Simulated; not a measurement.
# PbCrN6, r2SCAN with spin-orbit coupling: a self-consistent calculation at fixed positions

Program: an electronic-structure code (development build), plane waves with its own PAW datasets. The cell is a known structure type with other elements put in, then strained and with its atoms displaced. It was generated, and needn't be a real material.

## Input

Lengths are in Å, energies in eV and positions fractional. Keys for the starting density, mixing and convergence are left out.

```yaml
crystal:
  lattice:
    - [2.469508, 4.229594, -0.008662]
    - [-2.417217, 4.199404, 0.022826]
    - [-0.046172, -2.802202, 4.449782]
  atoms:
    - { symbol: Pb, position: [0.498428, 0.468974, 0.465146] }
    - { symbol: Cr, position: [0.986206, 0.024745, 0.023187], spin: 3, spin_axis: [-0.00878, -0.53286, 0.84616] }
    - { symbol: "N", position: [0.235505, 0.620481, 0.798377] }
    - { symbol: "N", position: [0.88781, 0.243236, 0.762825] }
    - { symbol: "N", position: [0.615076, 0.928435, 0.763076] }
    - { symbol: "N", position: [0.783741, 0.334831, 0.247162] }
    - { symbol: "N", position: [0.068879, 0.783009, 0.226152] }
    - { symbol: "N", position: [0.404479, 0.078264, 0.21045] }
kpoints:
  mp_grid: { grid: [5, 5, 4], shift: [0.0, 0.5, 0.5] }
magnetization:
  noncollinear: true
  spin_orbit: true
scf:
  occupations: { method: fermi_dirac, width: 0.0449 }
hamiltonian:
  pseudopotentials: { kind: paw_fr }
  xc: r2scan
basis:
  ecutwfc: 500
```

## Result

- Free energy: -17558.1182 eV per cell, -2194.7648 eV per atom (its zero depends on the PAW datasets)
- Energy extrapolated to zero smearing: -17558.1108 eV per cell
- Valence electrons: 58
- k-points at the start of the run: 100
- Spin: spinor wavefunctions
- Total spin moment of the cell: about (0.0, 2.1, -3.3) μB

Electrons near each atom are the smooth valence density's integral over a sphere (radii in Å: Pb 1.40, Cr 1.40, N 1.02). The spheres may overlap, only waves up to 11 Å⁻¹ are summed, and the values aren't ionic charges. The spin moments are the program's own, under a smooth weight round each atom that overlaps its neighbours', so an atom can show some of a neighbour's spin and they needn't add up to the total.

| Atom | Electrons | Spin moment (x, y, z), μB |
|---|---|---|
| Pb 1 | 13.03 | 0.00, 0.11, -0.18 |
| Cr 2 | 16.36 | 0.00, -0.23, 0.36 |
| N 3 | 4.48 | -0.01, -0.65, 1.03 |
| N 4 | 4.69 | 0.01, 0.64, -1.01 |
| N 5 | 4.57 | 0.01, 0.68, -1.07 |
| N 6 | 5.09 | 0.01, 0.37, -0.58 |
| N 7 | 4.77 | 0.01, 0.50, -0.79 |
| N 8 | 4.79 | 0.01, 0.51, -0.81 |

Long-wave Fourier components of the smooth valence density, as its integral over the cell times exp(-iG·r), in electrons:

| h k l | d, Å | Re | Im |
|---|---|---|---|
| 0 0 1 | 4.454 | 5.01 | -4.01 |
| 1 0 0 | 4.039 | 2.95 | 2.14 |
| 0 1 0 | 4.026 | 4.66 | -4.49 |
| 1 1 -1 | 4.015 | 2.55 | 2.24 |
| 1 0 -1 | 3.602 | 19.7 | 0.03 |
| 1 1 0 | 3.570 | 21.2 | 2.23 |
| 0 1 -1 | 3.538 | 20.8 | 1.49 |
| 0 1 1 | 2.632 | 13.1 | -0.33 |
| 1 0 1 | 2.614 | 13.6 | -0.67 |
| 1 1 -2 | 2.614 | 13.2 | -1.76 |
| 2 1 -1 | 2.449 | 7.20 | 1.70 |
| 1 -1 0 | 2.443 | 4.35 | 1.31 |
| 1 2 -1 | 2.423 | 6.66 | 0.86 |
| 1 0 -2 | 2.272 | 0.98 | 3.10 |

A later search on this cell and these settings reached a state 15 meV per atom lower, so the state above isn't the ground state.
